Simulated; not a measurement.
# Cs2La2Zn2Te6, PBE: a self-consistent calculation at fixed positions

Program: an electronic-structure code (development build), plane waves with its own PAW datasets. The cell is a slab in vacuum. It was generated, and needn't be a real material.

## Input

Lengths are in Å, energies in eV and positions fractional. Keys for the starting density, mixing and convergence are left out.

```yaml
crystal:
  lattice:
    - [4.588143, 0.0, 0.0]
    - [0.266891, -12.294061, 0.0]
    - [0.0, 0.0, 18.629464]
  atoms:
    - { symbol: Cs, position: [0.822306, 0.752536, 0.064533] }
    - { symbol: Cs, position: [0.277818, 0.251933, 0.051999] }
    - { symbol: La, position: [0.3101, 0.011033, 0.292587] }
    - { symbol: La, position: [0.284502, 0.502398, 0.291693] }
    - { symbol: Zn, position: [0.80675, 0.763865, 0.321568] }
    - { symbol: Zn, position: [0.804143, 0.259865, 0.25671] }
    - { symbol: Te, position: [0.784364, 0.946855, 0.401109] }
    - { symbol: Te, position: [0.804782, 0.444378, 0.169059] }
    - { symbol: Te, position: [0.796926, 0.078302, 0.167682] }
    - { symbol: Te, position: [0.815669, 0.567017, 0.404096] }
    - { symbol: Te, position: [0.299784, 0.76171, 0.234934] }
    - { symbol: Te, position: [0.290571, 0.251583, 0.345094] }
kpoints:
  mp_grid: { grid: [4, 2, 1], shift: [0.5, 0.0, 0.0] }
magnetization:
  spin_polarized: false
scf:
  occupations: { method: fermi_dirac }
  lower_state_search: "off"
hamiltonian:
  pseudopotentials: { kind: paw }
  xc: pbe
basis:
  ecutwfc: 420
```

## Result

- Free energy: -72371.2560 eV per cell, -6030.9380 eV per atom (its zero depends on the PAW datasets)
- Energy extrapolated to zero smearing: -72371.2487 eV per cell
- Valence electrons: 160
- k-points at the start of the run: 4
- Spin: not polarised

Electrons near each atom are the smooth valence density's integral over a sphere (radii in Å: Cs 1.40, La 1.40, Zn 1.40, Te 1.40). The spheres may overlap, only waves up to 11 Å⁻¹ are summed, and the values aren't ionic charges.

| Atom | Electrons |
|---|---|
| Cs 1 | 6.67 |
| Cs 2 | 6.68 |
| La 3 | 8.16 |
| La 4 | 8.13 |
| Zn 5 | 11.04 |
| Zn 6 | 11.03 |
| Te 7 | 14.16 |
| Te 8 | 14.15 |
| Te 9 | 14.15 |
| Te 10 | 14.11 |
| Te 11 | 14.16 |
| Te 12 | 14.14 |

Long-wave Fourier components of the smooth valence density, as the integral over the cell of the density times exp(-iG·r), in electrons:

| h k l | d, Å | Re | Im |
|---|---|---|---|
| 0 0 1 | 18.630 | -13.2 | -124 |
| 0 1 0 | 12.294 | 0.87 | -1.87 |
| 0 1 1 | 10.261 | -3.76 | -10.9 |
| 0 1 -1 | 10.261 | 2.16 | -9.23 |
| 0 0 2 | 9.315 | -49.4 | 22.5 |
| 0 1 2 | 7.424 | -11.3 | 6.25 |
| 0 1 -2 | 7.424 | 10.2 | 3.03 |
| 0 0 3 | 6.210 | 18.2 | -3.12 |
| 0 2 0 | 6.147 | -6.98 | 0.07 |
| 0 2 1 | 5.838 | -11.0 | 6.81 |
| 0 2 -1 | 5.838 | -12.9 | -6.75 |
| 0 1 3 | 5.543 | 5.08 | 3.74 |
| 0 1 -3 | 5.543 | -1.00 | 4.06 |
| 0 2 2 | 5.130 | 8.97 | -3.07 |

This state isn't known to be the ground state.
